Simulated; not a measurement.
# Ta2C2, PBE: a self-consistent calculation at fixed positions

Program: an electronic-structure code (development build), plane waves with its own PAW datasets. The cell is strained, with displaced atoms. It was generated, and needn't be a real material.

## Input

Lengths are in Å, energies in eV and positions fractional. Keys for the starting density, mixing and convergence are left out.

```yaml
crystal:
  lattice:
    - [-2.303662, 0.009917, 2.334308]
    - [2.27094, 0.00289, 2.301585]
    - [-0.007027, 4.661033, 0.012807]
  atoms:
    - { symbol: Ta, position: [0.042252, 0.016159, 0.984436] }
    - { symbol: Ta, position: [0.441842, 0.441062, 0.516149] }
    - { symbol: C, position: [0.982723, 0.034595, 0.487837] }
    - { symbol: C, position: [0.531149, 0.497585, 0.004909] }
kpoints:
  mp_grid: { grid: [6, 6, 4], shift: [0.0, 0.0, 0.5] }
magnetization:
  spin_polarized: false
scf:
  occupations: { method: fermi_dirac }
  lower_state_search: "off"
hamiltonian:
  pseudopotentials: { kind: paw }
  xc: pbe
basis:
  ecutwfc: 420
```

## Result

- Free energy: -20367.5776 eV per cell, -5091.8944 eV per atom (its zero depends on the PAW datasets)
- Energy extrapolated to zero smearing: -20367.5421 eV per cell
- Valence electrons: 34
- k-points at the start of the run: 72
- Spin: not polarised

Electrons near each atom are the smooth valence density's integral over a sphere (radii in Å: Ta 1.40, C 1.06). The spheres may overlap, only waves up to 11 Å⁻¹ are summed, and the values aren't ionic charges.

| Atom | Electrons |
|---|---|
| Ta 1 | 11.30 |
| Ta 2 | 11.44 |
| C 3 | 3.97 |
| C 4 | 3.87 |

Long-wave Fourier components of the smooth valence density, as its integral over the cell times exp(-iG·r), in electrons:

| h k l | d, Å | Re | Im |
|---|---|---|---|
| 0 0 1 | 4.661 | 0.01 | 1.56 |
| 1 0 0 | 3.279 | 0.25 | -3.72 |
| 0 1 0 | 3.233 | 0.39 | -3.96 |
| 1 0 1 | 2.690 | 6.95 | 0.63 |
| 1 0 -1 | 2.674 | 6.09 | 0.83 |
| 0 1 1 | 2.659 | 6.84 | 1.83 |
| 0 1 -1 | 2.654 | 6.35 | 1.99 |
| 0 0 2 | 2.330 | 12.3 | 0.12 |
| 1 1 0 | 2.318 | 10.8 | 0.92 |
| 1 -1 0 | 2.287 | 12.0 | -0.55 |
| 1 1 1 | 2.080 | 0.55 | -3.36 |
| 1 1 -1 | 2.071 | 0.82 | -4.30 |
| 1 -1 1 | 2.056 | 0.03 | -0.66 |
| 1 -1 -1 | 2.051 | -0.14 | -1.87 |

This state isn't known to be the ground state.
